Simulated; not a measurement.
# Fe2Cl4, r2SCAN: a self-consistent calculation at fixed positions

Program: an electronic-structure code (development build), plane waves with its own PAW datasets. The cell matches entry 9016549 of the Crystallography Open Database, at 1.045 times its volume per atom.

## Input

Lengths are in Å, energies in eV and positions fractional. Keys for the starting density, mixing and convergence are left out.

```yaml
crystal:
  lattice:
    - [1.818908, 3.150439, 5.81949]
    - [-1.818908, 3.150439, 0.0]
    - [1.818908, 3.150439, -5.81949]
  atoms:
    - { symbol: Fe, position: [0.0, 0.0, 0.0], spin: 4.0 }
    - { symbol: Fe, position: [0.5, 0.0, 0.5], spin: 4.0 }
    - { symbol: Cl, position: [0.286315, 0.33334, 0.047015] }
    - { symbol: Cl, position: [0.786315, 0.33334, 0.547015] }
    - { symbol: Cl, position: [0.213685, 0.66666, 0.452985] }
    - { symbol: Cl, position: [0.713685, 0.66666, 0.952985] }
kpoints:
  mp_grid: { grid: [3, 6, 3], shift: [0.0, 0.0, 0.0] }
magnetization:
  spin_polarized: true
scf:
  occupations: { method: fermi_dirac, width: 0.0844 }
hamiltonian:
  pseudopotentials: { kind: paw }
  xc: r2scan
basis:
  ecutwfc: 500
```

## Result

- Free energy: -13312.4005 eV per cell, -2218.7334 eV per atom (its zero depends on the PAW datasets)
- Energy extrapolated to zero smearing: -13312.3973 eV per cell
- Valence electrons: 60
- k-points at the start of the run: 28 (the crystal's symmetry wasn't imposed)
- Spin: collinear
- Total spin moment of the cell: about 8.0 μB

Electrons near each atom are the smooth valence density's integral over a sphere (radii in Å: Fe 1.40, Cl 1.28). The spheres may overlap, only waves up to 11 Å⁻¹ are summed, and the values aren't ionic charges. The spin moments are the program's own, from other spheres that don't overlap.

| Atom | Electrons | Spin moment, μB |
|---|---|---|
| Fe 1 | 14.97 | 3.60 |
| Fe 2 | 14.97 | 3.60 |
| Cl 3 | 6.25 | 0.12 |
| Cl 4 | 6.25 | 0.12 |
| Cl 5 | 6.25 | 0.12 |
| Cl 6 | 6.25 | 0.12 |

Long-wave Fourier components of the smooth valence density, as the integral over the cell of the density times exp(-iG·r), in electrons:

| h k l | d, Å | Re | Im |
|---|---|---|---|
| 1 0 -1 | 5.819 | 30.0 | 0.00 |
| 0 1 1 | 3.472 | -0.04 | 0.00 |
| 1 1 0 | 3.472 | 0.04 | 0.00 |
| 0 1 0 | 3.150 | 15.6 | 0.00 |
| 1 0 1 | 3.150 | 15.6 | 0.00 |
| 1 1 1 | 3.150 | 15.6 | 0.00 |
| 2 0 -2 | 2.910 | 9.12 | 0.00 |
| 0 0 2 | 2.771 | 31.8 | 0.00 |
| 1 1 -1 | 2.771 | 10.4 | 0.00 |
| 1 -1 -1 | 2.771 | 31.8 | 0.00 |
| 2 0 0 | 2.771 | 10.3 | 0.00 |
| 0 1 2 | 2.771 | 10.4 | 0.00 |
| 2 1 0 | 2.771 | 31.8 | 0.00 |
| 1 -1 -2 | 2.654 | -0.16 | 0.00 |

This state isn't known to be the ground state.
